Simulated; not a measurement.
# LaH6Bi3, r2SCAN: a self-consistent calculation at fixed positions

Program: an electronic-structure code (development build), plane waves with its own PAW datasets. The cell is a known structure type with other elements put in, at an estimated volume. It was generated, and needn't be a real material.

## Input

Lengths are in Å, energies in eV and positions fractional. Keys for the starting density, mixing and convergence are left out.

```yaml
crystal:
  lattice:
    - [6.201493, 3.580433, 1.593931]
    - [-6.201493, 3.580433, 1.593931]
    - [0.0, -7.160866, 1.593931]
  atoms:
    - { symbol: La, position: [0.2723, 0.2723, 0.2723] }
    - { symbol: H, position: [0.5591, 0.15312, 0.15308] }
    - { symbol: H, position: [0.15308, 0.5591, 0.15312] }
    - { symbol: H, position: [0.15312, 0.15308, 0.5591] }
    - { symbol: H, position: [0.6049, 0.86067, 0.86063] }
    - { symbol: H, position: [0.86063, 0.6049, 0.86067] }
    - { symbol: H, position: [0.86067, 0.86063, 0.6049] }
    - { symbol: Bi, position: [0.4255, 0.88584, 0.88586] }
    - { symbol: Bi, position: [0.88586, 0.4255, 0.88584] }
    - { symbol: Bi, position: [0.88584, 0.88586, 0.4255] }
kpoints:
  mp_grid: { grid: [4, 4, 4], shift: [0.0, 0.0, 0.0] }
magnetization:
  spin_polarized: false
scf:
  occupations: { method: fermi_dirac, width: 0.0167 }
  lower_state_search: "off"
hamiltonian:
  pseudopotentials: { kind: paw }
  xc: r2scan
basis:
  ecutwfc: 500
```

## Result

- Free energy: -43579.8505 eV per cell, -4357.9850 eV per atom (its zero depends on the PAW datasets)
- Energy extrapolated to zero smearing: -43579.8476 eV per cell
- Valence electrons: 62
- k-points at the start of the run: 14
- Spin: not polarised

Electrons near each atom are the smooth valence density's integral over a sphere (radii in Å: La 1.40, H 0.66, Bi 1.40). The spheres may overlap, only waves up to 11 Å⁻¹ are summed, and the values aren't ionic charges.

| Atom | Electrons |
|---|---|
| La 1 | 8.08 |
| H 2 | 0.87 |
| H 3 | 0.87 |
| H 4 | 0.87 |
| H 5 | 0.82 |
| H 6 | 0.82 |
| H 7 | 0.82 |
| Bi 8 | 13.43 |
| Bi 9 | 13.43 |
| Bi 10 | 13.43 |

Long-wave Fourier components of the smooth valence density, as its integral over the cell times exp(-iG·r), in electrons:

| h k l | d, Å | Re | Im |
|---|---|---|---|
| 0 1 -1 | 6.202 | -3.62 | 0.00 |
| 1 0 -1 | 6.202 | -3.62 | 0.00 |
| 1 -1 0 | 6.202 | -3.62 | 0.00 |
| 0 1 0 | 4.369 | 6.29 | 3.97 |
| 1 0 0 | 4.369 | 6.29 | 3.97 |
| 0 0 1 | 4.369 | 6.29 | 3.97 |
| 1 1 -2 | 3.580 | -6.30 | 9.04 |
| 1 -2 1 | 3.580 | -6.30 | 9.04 |
| 2 -1 -1 | 3.580 | -6.30 | -9.04 |
| 1 1 -1 | 3.571 | -24.4 | -19.5 |
| 1 -1 1 | 3.571 | -24.4 | -19.5 |
| 1 -1 -1 | 3.571 | -24.4 | 19.5 |
| 0 2 -2 | 3.101 | 27.4 | 0.00 |
| 2 0 -2 | 3.101 | 27.4 | 0.00 |

This state isn't known to be the ground state.
